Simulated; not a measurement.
# K6B2P3, PBE: a self-consistent calculation at fixed positions

Program: an electronic-structure code (development build), plane waves with its own PAW datasets. The cell is a crystal's, with a point defect. It was generated, and needn't be a real material.

## Input

Lengths are in Å, energies in eV and positions fractional. Keys for the starting density, mixing and convergence are left out.

```yaml
crystal:
  lattice:
    - [4.73678, 4.702527, 0.113797]
    - [4.673338, -4.635747, -0.127547]
    - [3.256719, -0.205328, -8.60578]
  atoms:
    - { symbol: K, position: [0.159141, 0.265571, 0.528148] }
    - { symbol: K, position: [0.747939, 0.839908, 0.99125] }
    - { symbol: K, position: [0.855556, 0.730602, 0.492609] }
    - { symbol: K, position: [0.266612, 0.129676, 0.02014] }
    - { symbol: B, position: [0.70602, 0.296369, 0.737393] }
    - { symbol: B, position: [0.295681, 0.702226, 0.251984] }
    - { symbol: K, position: [0.365824, 0.658748, 0.735122] }
    - { symbol: K, position: [0.664157, 0.337729, 0.247858] }
    - { symbol: P, position: [0.839736, 0.416819, 0.856644] }
    - { symbol: P, position: [0.399929, 0.833647, 0.363128] }
    - { symbol: P, position: [0.138057, 0.599937, 0.143201] }
kpoints:
  mp_grid: { grid: [3, 3, 2], shift: [0.0, 0.0, 0.5] }
magnetization:
  spin_polarized: true
scf:
  occupations: { method: fermi_dirac }
hamiltonian:
  pseudopotentials: { kind: paw }
  xc: pbe
total_charge: 1
basis:
  ecutwfc: 420
```

## Result

- Free energy: -11811.0034 eV per cell, -1073.7276 eV per atom (its zero depends on the PAW datasets)
- Energy extrapolated to zero smearing: -11811.0027 eV per cell
- Valence electrons: 74
- k-points at the start of the run: 9
- Spin: collinear, with every site's spin moment under 0.01 μB

Electrons near each atom are the smooth valence density's integral over a sphere (radii in Å: K 1.40, B 1.15, P 1.39). The spheres may overlap, only waves up to 11 Å⁻¹ are summed, and the values aren't ionic charges.

| Atom | Electrons |
|---|---|
| K 1 | 7.79 |
| K 2 | 7.81 |
| K 3 | 7.81 |
| K 4 | 7.81 |
| B 5 | 2.43 |
| B 6 | 2.98 |
| K 7 | 7.80 |
| K 8 | 7.79 |
| P 9 | 4.45 |
| P 10 | 4.64 |
| P 11 | 4.51 |

Long-wave Fourier components of the smooth valence density, as its integral over the cell times exp(-iG·r), in electrons:

| h k l | d, Å | Re | Im |
|---|---|---|---|
| 0 0 1 | 8.592 | 1.88 | -3.12 |
| 1 0 0 | 6.502 | -1.03 | -1.65 |
| 0 1 0 | 6.300 | -6.99 | 4.76 |
| 0 1 1 | 5.975 | 4.63 | -4.12 |
| 1 0 1 | 5.864 | -3.65 | 4.05 |
| 1 0 -1 | 4.697 | -4.18 | 0.90 |
| 1 -1 0 | 4.664 | 1.78 | -0.92 |
| 1 1 1 | 4.641 | 3.06 | 0.91 |
| 0 1 -1 | 4.496 | 6.66 | 0.57 |
| 1 1 0 | 4.396 | -5.08 | -4.34 |
| 0 0 2 | 4.296 | 6.40 | -1.14 |
| 1 -1 -1 | 4.192 | 7.31 | -6.43 |
| 0 1 2 | 4.155 | 11.5 | 2.67 |
| 1 0 2 | 4.029 | 6.44 | -2.94 |

This state isn't known to be the ground state.
